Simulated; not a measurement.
# La4O4Se3, PBE: a self-consistent calculation at fixed positions

Program: an electronic-structure code (development build), plane waves with its own PAW datasets. The cell is a slab in vacuum. It was generated, and needn't be a real material.

## Input

Lengths are in Å, energies in eV and positions fractional. Keys for the starting density, mixing and convergence are left out.

```yaml
crystal:
  lattice:
    - [8.569052, 0.0, 0.0]
    - [0.018503, -4.115608, 0.0]
    - [0.0, 0.0, 18.902014]
  atoms:
    - { symbol: La, position: [0.516061, 0.081687, 0.060601] }
    - { symbol: O, position: [0.493312, 0.596255, 0.133536] }
    - { symbol: Se, position: [0.009593, 0.136734, 0.255801] }
    - { symbol: Se, position: [0.625081, 0.152444, 0.286184] }
    - { symbol: Se, position: [0.362119, 0.113851, 0.291063] }
    - { symbol: La, position: [0.778379, 0.636952, 0.17614] }
    - { symbol: La, position: [0.240184, 0.601333, 0.176269] }
    - { symbol: La, position: [0.990633, 0.092656, 0.051367] }
    - { symbol: O, position: [0.752449, 0.103767, 0.111616] }
    - { symbol: O, position: [0.239801, 0.07777, 0.109318] }
    - { symbol: O, position: [0.999731, 0.587072, 0.111458] }
kpoints:
  mp_grid: { grid: [2, 5, 1], shift: [0.5, 0.0, 0.0] }
magnetization:
  spin_polarized: false
scf:
  occupations: { method: fermi_dirac }
  lower_state_search: "off"
hamiltonian:
  pseudopotentials: { kind: paw }
  xc: pbe
basis:
  ecutwfc: 420
```

## Result

- Free energy: -43692.2550 eV per cell, -3972.0232 eV per atom (its zero depends on the PAW datasets)
- Energy extrapolated to zero smearing: -43692.1275 eV per cell
- Valence electrons: 116
- k-points at the start of the run: 5
- Spin: not polarised

Electrons near each atom are the smooth valence density's integral over a sphere (radii in Å: La 1.40, O 0.95, Se 1.40). The spheres may overlap, only waves up to 11 Å⁻¹ are summed, and the values aren't ionic charges.

| Atom | Electrons |
|---|---|
| La 1 | 8.23 |
| O 2 | 5.64 |
| Se 3 | 14.94 |
| Se 4 | 14.99 |
| Se 5 | 15.00 |
| La 6 | 8.31 |
| La 7 | 8.31 |
| La 8 | 8.30 |
| O 9 | 5.73 |
| O 10 | 5.65 |
| O 11 | 5.73 |

Long-wave Fourier components of the smooth valence density, as its integral over the cell times exp(-iG·r), in electrons:

| h k l | d, Å | Re | Im |
|---|---|---|---|
| 0 0 1 | 18.902 | 38.8 | -89.0 |
| 0 0 2 | 9.451 | -37.0 | -35.8 |
| 1 0 0 | 8.569 | -2.54 | -0.54 |
| 1 0 1 | 7.804 | 5.01 | 5.12 |
| 1 0 -1 | 7.804 | 7.78 | -1.68 |
| 1 0 2 | 6.348 | 5.40 | -7.13 |
| 1 0 -2 | 6.348 | 2.41 | 11.7 |
| 0 0 3 | 6.301 | -0.89 | 6.22 |
| 1 0 3 | 5.076 | -8.50 | -1.81 |
| 1 0 -3 | 5.076 | -11.5 | 0.68 |
| 0 0 4 | 4.726 | 5.92 | -28.9 |
| 2 0 0 | 4.285 | 11.0 | -0.91 |
| 2 0 1 | 4.178 | 4.72 | -5.19 |
| 2 0 -1 | 4.178 | 6.31 | 4.77 |

This state isn't known to be the ground state.
